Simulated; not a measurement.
# TiMn3N, r2SCAN0: a self-consistent calculation at fixed positions

Program: an electronic-structure code (development build), plane waves with its own PAW datasets. The cell is a known structure type with other elements put in, at an estimated volume. It was generated, and needn't be a real material.

## Input

Lengths are in Å, energies in eV and positions fractional. Keys for the starting density, mixing and convergence are left out.

```yaml
crystal:
  lattice:
    - [3.797556, 0.0, 0.0]
    - [0.0, 3.797556, 0.0]
    - [0.0, 0.0, 3.797556]
  atoms:
    - { symbol: Ti, position: [0.0, 0.0, 0.0], spin: 1.0 }
    - { symbol: Mn, position: [0.0, 0.5, 0.5], spin: 4.5 }
    - { symbol: Mn, position: [0.5, 0.0, 0.5], spin: -4.5 }
    - { symbol: Mn, position: [0.5, 0.5, 0.0], spin: 4.5 }
    - { symbol: "N", position: [0.5, 0.5, 0.5] }
kpoints:
  mp_grid: { grid: [3, 3, 3], shift: [0, 0, 0] }
magnetization:
  spin_polarized: true
scf:
  occupations: { method: gaussian, width: 0.0216 }
hamiltonian:
  pseudopotentials: { kind: paw }
  xc: r2scan0
basis:
  ecutwfc: 500
```

## Result

- Free energy: -14595.6842 eV per cell, -2919.1368 eV per atom (its zero depends on the PAW datasets)
- Energy extrapolated to zero smearing: -14595.6840 eV per cell
- Valence electrons: 62
- Spin: collinear
- Total spin moment of the cell: about 8.0 μB

Electrons near each atom are the smooth valence density's integral over a sphere (radii in Å: Ti 1.40, Mn 1.40, N 1.02). The spheres may overlap, only waves up to 11 Å⁻¹ are summed, and the values aren't ionic charges. The spin moments are the program's own, from other spheres that don't overlap.

| Atom | Electrons | Spin moment, μB |
|---|---|---|
| Ti 1 | 11.23 | -1.67 |
| Mn 2 | 15.33 | 3.12 |
| Mn 3 | 15.33 | 3.13 |
| Mn 4 | 15.34 | 3.11 |
| N 5 | 5.45 | -0.09 |

Long-wave Fourier components of the smooth valence density, as its integral over the cell times exp(-iG·r), in electrons:

| h k l | d, Å | Re | Im |
|---|---|---|---|
| 0 0 1 | 3.798 | -7.00 | 0.00 |
| 0 1 0 | 3.798 | -7.01 | 0.00 |
| 1 0 0 | 3.798 | -7.01 | 0.00 |
| 0 1 -1 | 2.685 | 0.03 | 0.00 |
| 1 0 1 | 2.685 | 0.02 | 0.00 |
| 1 0 -1 | 2.685 | 0.02 | 0.00 |
| 1 1 0 | 2.685 | 0.03 | 0.00 |
| 1 -1 0 | 2.685 | 0.03 | 0.00 |
| 1 1 1 | 2.192 | 27.5 | 0.00 |
| 1 1 -1 | 2.192 | 27.5 | 0.00 |
| 1 -1 1 | 2.192 | 27.5 | 0.00 |
| 1 -1 -1 | 2.192 | 27.5 | 0.00 |
| 0 0 2 | 1.899 | 27.8 | 0.00 |
| 0 2 0 | 1.899 | 27.8 | 0.00 |

This state isn't known to be the ground state. A hybrid can settle in a wrong state on a partly filled d or f shell, so these values are doubtful.
